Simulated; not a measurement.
# La, r2SCAN: a self-consistent calculation at fixed positions

Program: an electronic-structure code (development build), plane waves with its own PAW datasets. The system is an isolated atom, molecule or cluster in a periodic box.

## Input

Lengths are in Å, energies in eV and positions fractional. Keys for the starting density, mixing and convergence are left out.

```yaml
crystal:
  lattice:
    - [10.368256, 0.0, 0.0]
    - [0.0, 10.777806, 0.0]
    - [0.0, 0.0, 10.515628]
  atoms:
    - { symbol: La, position: [0.315672, 0.390253, 0.978192] }
kpoints:
  mp_grid: { grid: [1, 1, 1], shift: [0.0, 0.0, 0.0] }
magnetization:
  spin_polarized: false
scf:
  occupations: { method: gaussian, width: 0.1518 }
  lower_state_search: "off"
hamiltonian:
  pseudopotentials: { kind: paw }
  xc: r2scan
basis:
  ecutwfc: 500
```

## Result

- Free energy: -6259.9194 eV per cell, -6259.9194 eV per atom (its zero depends on the PAW datasets)
- Energy extrapolated to zero smearing: -6259.8301 eV per cell
- Valence electrons: 11
- k-points at the start of the run: 1
- Spin: not polarised

Electrons near each atom are the smooth valence density's integral over a sphere (radii in Å: La 1.40). The spheres may overlap, only waves up to 11 Å⁻¹ are summed, and the values aren't ionic charges.

| Atom | Electrons |
|---|---|
| La 1 | 8.01 |

Long-wave Fourier components of the smooth valence density, as its integral over the cell times exp(-iG·r), in electrons:

| h k l | d, Å | Re | Im |
|---|---|---|---|
| 0 1 0 | 10.778 | -7.56 | -6.24 |
| 0 0 1 | 10.516 | 9.65 | 1.33 |
| 1 0 0 | 10.368 | -3.89 | -8.89 |
| 0 1 1 | 7.527 | -5.95 | -6.46 |
| 0 1 -1 | 7.527 | -7.48 | -4.61 |
| 1 1 0 | 7.472 | -2.39 | 8.42 |
| 1 -1 0 | 7.472 | 7.81 | 3.95 |
| 1 0 1 | 7.383 | -2.37 | -8.38 |
| 1 0 -1 | 7.383 | -4.55 | -7.42 |
| 1 1 1 | 6.091 | -3.19 | 7.26 |
| 1 1 -1 | 6.091 | -1.11 | 7.85 |
| 1 -1 1 | 6.091 | 6.52 | 4.51 |
| 1 -1 -1 | 6.091 | 7.49 | 2.58 |
| 0 2 0 | 5.389 | 1.41 | 7.28 |

This state isn't known to be the ground state.
